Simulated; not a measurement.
# Mn7TaCa8Ge8, a composed functional: a self-consistent calculation at fixed positions

Program: an electronic-structure code (development build), plane waves with its own PAW datasets. The cell is a crystal's, with a point defect. It was generated, and needn't be a real material.

## Input

Lengths are in Å, energies in eV and positions fractional. Keys for the starting density, mixing and convergence are left out.

```yaml
crystal:
  lattice:
    - [8.548359, 4.412558, -0.001222]
    - [0.069069, 8.686977, -0.097835]
    - [0.040987, -0.084074, 7.424901]
  atoms:
    - { symbol: Mn, position: [0.975895, 0.027113, 0.020954] }
    - { symbol: Mn, position: [0.989909, 0.481417, 0.010765] }
    - { symbol: Mn, position: [0.514745, 0.21154, 0.032399] }
    - { symbol: Mn, position: [0.525377, 0.740474, 0.026161] }
    - { symbol: Mn, position: [0.255815, 0.145454, 0.007625] }
    - { symbol: Ta, position: [0.243084, 0.63349, 0.976465] }
    - { symbol: Mn, position: [0.737161, 0.382607, 0.010529] }
    - { symbol: Mn, position: [0.734929, 0.884269, 0.003972] }
    - { symbol: Ca, position: [0.253563, 0.366275, 0.649115] }
    - { symbol: Ca, position: [0.262888, 0.874299, 0.64181] }
    - { symbol: Ca, position: [0.737162, 0.13895, 0.640281] }
    - { symbol: Ca, position: [0.744157, 0.640209, 0.674807] }
    - { symbol: Ca, position: [0.986259, 0.252583, 0.353684] }
    - { symbol: Ca, position: [0.991817, 0.757524, 0.337006] }
    - { symbol: Ca, position: [0.485103, 0.025042, 0.347711] }
    - { symbol: Ca, position: [0.485068, 0.512903, 0.323687] }
    - { symbol: Ge, position: [0.219239, 0.431637, 0.207616] }
    - { symbol: Ge, position: [0.242748, 0.884168, 0.223925] }
    - { symbol: Ge, position: [0.708617, 0.113725, 0.208923] }
    - { symbol: Ge, position: [0.744064, 0.639949, 0.240962] }
    - { symbol: Ge, position: [0.98597, 0.252727, 0.773245] }
    - { symbol: Ge, position: [0.005233, 0.751483, 0.813264] }
    - { symbol: Ge, position: [0.493065, 0.017336, 0.792678] }
    - { symbol: Ge, position: [0.484154, 0.51938, 0.768012] }
kpoints:
  mp_grid: { grid: [2, 3, 3], shift: [0.5, 0.0, 0.0] }
magnetization:
  spin_polarized: false
scf:
  occupations: { method: fermi_dirac, width: 0.0118 }
  lower_state_search: "off"
hamiltonian:
  pseudopotentials: { kind: paw }
  xc: { exchange: { rpbe: 0.68, b88: 0.32 }, correlation: pbe }
basis:
  ecutwfc: 420
```

## Result

- Free energy: -86267.1056 eV per cell, -3594.4627 eV per atom (its zero depends on the PAW datasets)
- Energy extrapolated to zero smearing: -86267.0959 eV per cell
- Valence electrons: 310
- k-points at the start of the run: 9
- Spin: not polarised

Electrons near each atom are the smooth valence density's integral over a sphere (radii in Å: Mn 1.40, Ta 1.40, Ca 1.40, Ge 1.40). The spheres may overlap, only waves up to 11 Å⁻¹ are summed, and the values aren't ionic charges.

| Atom | Electrons |
|---|---|
| Mn 1 | 14.12 |
| Mn 2 | 14.23 |
| Mn 3 | 14.60 |
| Mn 4 | 14.19 |
| Mn 5 | 14.11 |
| Ta 6 | 11.20 |
| Mn 7 | 14.08 |
| Mn 8 | 14.36 |
| Ca 9 | 8.41 |
| Ca 10 | 8.40 |
| Ca 11 | 8.39 |
| Ca 12 | 8.43 |
| Ca 13 | 8.43 |
| Ca 14 | 8.45 |
| Ca 15 | 8.48 |
| Ca 16 | 8.47 |
| Ge 17 | 13.07 |
| Ge 18 | 12.91 |
| Ge 19 | 13.33 |
| Ge 20 | 12.94 |
| Ge 21 | 12.88 |
| Ge 22 | 13.10 |
| Ge 23 | 13.00 |
| Ge 24 | 12.97 |

Long-wave Fourier components of the smooth valence density, as its integral over the cell times exp(-iG·r), in electrons:

| h k l | d, Å | Re | Im |
|---|---|---|---|
| 1 0 0 | 8.513 | -5.18 | 7.18 |
| 1 1 0 | 7.787 | -7.95 | 2.28 |
| 0 1 0 | 7.686 | 3.28 | -2.29 |
| 0 0 1 | 7.423 | 91.4 | -9.88 |
| 1 0 1 | 5.627 | 3.04 | 10.1 |
| 1 0 -1 | 5.563 | -3.02 | 6.87 |
| 1 1 -1 | 5.414 | -11.8 | 0.65 |
| 0 1 -1 | 5.408 | 1.23 | -0.64 |
| 1 1 1 | 5.333 | -3.83 | 5.55 |
| 0 1 1 | 5.273 | 5.72 | -5.21 |
| 2 1 0 | 4.786 | 3.37 | -5.40 |
| 1 -1 0 | 4.716 | -6.83 | 5.04 |
| 1 2 0 | 4.342 | -0.13 | 10.4 |
| 2 0 0 | 4.256 | 4.16 | -8.17 |

This state isn't known to be the ground state.
